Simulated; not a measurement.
# CaI2, PBE: a self-consistent calculation at fixed positions

Program: an electronic-structure code (development build), plane waves with its own PAW datasets. The cell is a known structure type with other elements put in, then strained and with its atoms displaced. It was generated, and needn't be a real material.

## Input

Lengths are in Å, energies in eV and positions fractional. Keys for the starting density, mixing and convergence are left out.

```yaml
crystal:
  lattice:
    - [-0.001548, 3.737153, 3.877207]
    - [3.659127, -0.015333, 3.890992]
    - [3.624043, 3.715854, 0.019751]
  atoms:
    - { symbol: Ca, position: [0.007961, 0.960367, 0.928225] }
    - { symbol: I, position: [0.313603, 0.256344, 0.244135] }
    - { symbol: I, position: [0.734832, 0.744567, 0.78625] }
kpoints:
  mp_grid: { grid: [4, 4, 4], shift: [0.0, 0.5, 0.5] }
magnetization:
  spin_polarized: false
scf:
  occupations: { method: fermi_dirac }
  lower_state_search: "off"
hamiltonian:
  pseudopotentials: { kind: paw }
  xc: pbe
basis:
  ecutwfc: 420
```

## Result

- Free energy: -16846.4462 eV per cell, -5615.4821 eV per atom (its zero depends on the PAW datasets)
- Energy extrapolated to zero smearing: -16846.4462 eV per cell
- Valence electrons: 44
- k-points at the start of the run: 32
- Spin: not polarised

Electrons near each atom are the smooth valence density's integral over a sphere (radii in Å: Ca 1.40, I 1.40). The spheres may overlap, only waves up to 11 Å⁻¹ are summed, and the values aren't ionic charges.

| Atom | Electrons |
|---|---|
| Ca 1 | 8.45 |
| I 2 | 15.21 |
| I 3 | 15.22 |

Long-wave Fourier components of the smooth valence density, as its integral over the cell times exp(-iG·r), in electrons:

| h k l | d, Å | Re | Im |
|---|---|---|---|
| 0 1 0 | 4.352 | 5.94 | 1.76 |
| 1 0 0 | 4.330 | 0.80 | 0.61 |
| 1 1 1 | 4.326 | 9.43 | 3.32 |
| 0 0 1 | 4.296 | 9.76 | 2.76 |
| 1 1 0 | 3.874 | -16.7 | 5.00 |
| 1 0 1 | 3.734 | -17.1 | 8.46 |
| 0 1 1 | 3.642 | -18.4 | 6.53 |
| 2 1 1 | 2.691 | 19.7 | -3.74 |
| 0 1 -1 | 2.686 | 23.0 | 0.64 |
| 1 2 1 | 2.666 | 20.4 | -0.48 |
| 1 0 -1 | 2.642 | 21.1 | -3.36 |
| 1 -1 0 | 2.620 | 22.0 | -4.07 |
| 1 1 2 | 2.594 | 18.8 | -1.52 |
| 1 2 0 | 2.321 | 8.82 | 1.12 |

This state isn't known to be the ground state.
